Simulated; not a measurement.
# Y2Cr2O8, r2SCAN: a self-consistent calculation at fixed positions

Program: an electronic-structure code (development build), plane waves with its own PAW datasets. The cell is a known structure type with other elements put in, at an estimated volume. It was generated, and needn't be a real material.

## Input

Lengths are in Å, energies in eV and positions fractional. Keys for the starting density, mixing and convergence are left out.

```yaml
crystal:
  lattice:
    - [-3.540368, 3.540368, 3.107821]
    - [3.540368, -3.540368, 3.107821]
    - [3.540368, 3.540368, -3.107821]
  atoms:
    - { symbol: "Y", position: [0.0, 0.0, 0.0] }
    - { symbol: "Y", position: [0.75, 0.25, 0.5] }
    - { symbol: Cr, position: [0.5, 0.5, 0.0] }
    - { symbol: Cr, position: [0.25, 0.75, 0.5] }
    - { symbol: O, position: [0.514, 0.332, 0.182] }
    - { symbol: O, position: [0.082, 0.4, 0.318] }
    - { symbol: O, position: [0.15, 0.332, 0.818] }
    - { symbol: O, position: [0.082, 0.764, 0.682] }
    - { symbol: O, position: [0.236, 0.918, 0.318] }
    - { symbol: O, position: [0.668, 0.486, 0.818] }
    - { symbol: O, position: [0.6, 0.918, 0.682] }
    - { symbol: O, position: [0.668, 0.85, 0.182] }
kpoints:
  mp_grid: { grid: [4, 4, 4], shift: [0.0, 0.0, 0.0] }
magnetization:
  spin_polarized: false
scf:
  occupations: { method: fermi_dirac, width: 0.0205 }
  lower_state_search: "off"
hamiltonian:
  pseudopotentials: { kind: paw }
  xc: r2scan
basis:
  ecutwfc: 500
```

## Result

- Free energy: -19045.9236 eV per cell, -1587.1603 eV per atom (its zero depends on the PAW datasets)
- Energy extrapolated to zero smearing: -19045.9127 eV per cell
- Valence electrons: 98
- k-points at the start of the run: 13
- Spin: not polarised

Electrons near each atom are the smooth valence density's integral over a sphere (radii in Å: Y 1.40, Cr 1.40, O 0.95). The spheres may overlap, only waves up to 11 Å⁻¹ are summed, and the values aren't ionic charges.

| Atom | Electrons |
|---|---|
| Y 1 | 8.86 |
| Y 2 | 8.86 |
| Cr 3 | 16.71 |
| Cr 4 | 16.71 |
| O 5 | 5.80 |
| O 6 | 5.80 |
| O 7 | 5.80 |
| O 8 | 5.80 |
| O 9 | 5.80 |
| O 10 | 5.80 |
| O 11 | 5.80 |
| O 12 | 5.80 |

Long-wave Fourier components of the smooth valence density, as its integral over the cell times exp(-iG·r), in electrons:

| h k l | d, Å | Re | Im |
|---|---|---|---|
| 0 1 0 | 4.671 | -5.81 | 5.81 |
| 0 1 -1 | 4.671 | -5.81 | -5.81 |
| 1 0 0 | 4.671 | -5.81 | -5.81 |
| 1 0 -1 | 4.671 | -5.81 | 5.81 |
| 1 -1 -1 | 3.540 | 39.1 | 0.00 |
| 1 -1 1 | 3.540 | 39.1 | 0.00 |
| 0 1 1 | 2.821 | -11.0 | -11.0 |
| 1 -2 0 | 2.821 | -11.0 | 11.0 |
| 1 -2 1 | 2.821 | -11.0 | -11.0 |
| 2 -1 -1 | 2.821 | -11.0 | -11.0 |
| 0 1 -2 | 2.821 | -11.0 | 11.0 |
| 1 0 1 | 2.821 | -11.0 | 11.0 |
| 1 0 -2 | 2.821 | -11.0 | -11.0 |
| 2 -1 0 | 2.821 | -11.0 | 11.0 |

This state isn't known to be the ground state.
